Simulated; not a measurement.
# F10Br2B2, r2SCAN: a self-consistent calculation at fixed positions

Program: an electronic-structure code (development build), plane waves with its own PAW datasets. The cell is a known structure type with other elements put in, then strained and with its atoms displaced. It was generated, and needn't be a real material.

## Input

Lengths are in Å, energies in eV and positions fractional. Keys for the starting density, mixing and convergence are left out.

```yaml
crystal:
  lattice:
    - [6.967688, -0.054882, -0.010135]
    - [-0.054882, 7.488076, 0.12387]
    - [-0.006069, 0.074172, 4.237752]
  atoms:
    - { symbol: F, position: [0.31622, 0.592547, 0.192724] }
    - { symbol: F, position: [0.899359, 0.309585, 0.194241] }
    - { symbol: F, position: [0.185579, 0.917788, 0.200236] }
    - { symbol: F, position: [0.583774, 0.195985, 0.183702] }
    - { symbol: F, position: [0.687215, 0.39417, 0.807886] }
    - { symbol: F, position: [0.09508, 0.701531, 0.815538] }
    - { symbol: F, position: [0.820262, 0.087611, 0.810977] }
    - { symbol: F, position: [0.404335, 0.815301, 0.803601] }
    - { symbol: F, position: [0.260564, 0.253628, 0.658718] }
    - { symbol: F, position: [0.74725, 0.753323, 0.297483] }
    - { symbol: Br, position: [0.260176, 0.253529, 0.17573] }
    - { symbol: Br, position: [0.755666, 0.754011, 0.803391] }
    - { symbol: B, position: [0.247985, 0.76077, 0.980479] }
    - { symbol: B, position: [0.760794, 0.240092, 0.985534] }
kpoints:
  mp_grid: { grid: [3, 3, 4], shift: [0.0, 0.5, 0.0] }
magnetization:
  spin_polarized: false
scf:
  occupations: { method: fermi_dirac }
  lower_state_search: "off"
hamiltonian:
  pseudopotentials: { kind: paw }
  xc: r2scan
basis:
  ecutwfc: 500
```

## Result

- Free energy: -13991.0451 eV per cell, -999.3604 eV per atom (its zero depends on the PAW datasets)
- Energy extrapolated to zero smearing: -13990.8678 eV per cell
- Valence electrons: 90
- k-points at the start of the run: 19
- Spin: not polarised

Electrons near each atom are the smooth valence density's integral over a sphere (radii in Å: F 0.96, Br 1.40, B 1.15). The spheres may overlap, only waves up to 11 Å⁻¹ are summed, and the values aren't ionic charges.

| Atom | Electrons |
|---|---|
| F 1 | 6.70 |
| F 2 | 6.80 |
| F 3 | 6.70 |
| F 4 | 6.74 |
| F 5 | 6.79 |
| F 6 | 6.85 |
| F 7 | 6.79 |
| F 8 | 6.83 |
| F 9 | 6.56 |
| F 10 | 6.56 |
| Br 11 | 5.61 |
| Br 12 | 5.65 |
| B 13 | 5.10 |
| B 14 | 5.06 |

Long-wave Fourier components of the smooth valence density, as its integral over the cell times exp(-iG·r), in electrons:

| h k l | d, Å | Re | Im |
|---|---|---|---|
| 0 1 0 | 7.484 | 1.39 | -0.64 |
| 1 0 0 | 6.967 | -0.73 | -0.21 |
| 1 -1 0 | 5.138 | -6.60 | -1.37 |
| 1 1 0 | 5.061 | 9.26 | 1.03 |
| 0 0 1 | 4.236 | 19.1 | -0.25 |
| 0 2 0 | 3.742 | -30.0 | 2.29 |
| 0 1 1 | 3.741 | -4.14 | 1.36 |
| 0 1 -1 | 3.634 | 4.71 | -0.30 |
| 1 0 -1 | 3.623 | 4.28 | 0.99 |
| 1 0 1 | 3.615 | -3.82 | 1.75 |
| 2 0 0 | 3.483 | -27.5 | 2.30 |
| 1 -2 0 | 3.318 | 1.58 | -0.87 |
| 1 -1 -1 | 3.310 | -12.7 | 1.01 |
| 1 1 1 | 3.283 | 12.4 | 1.92 |

This state isn't known to be the ground state.
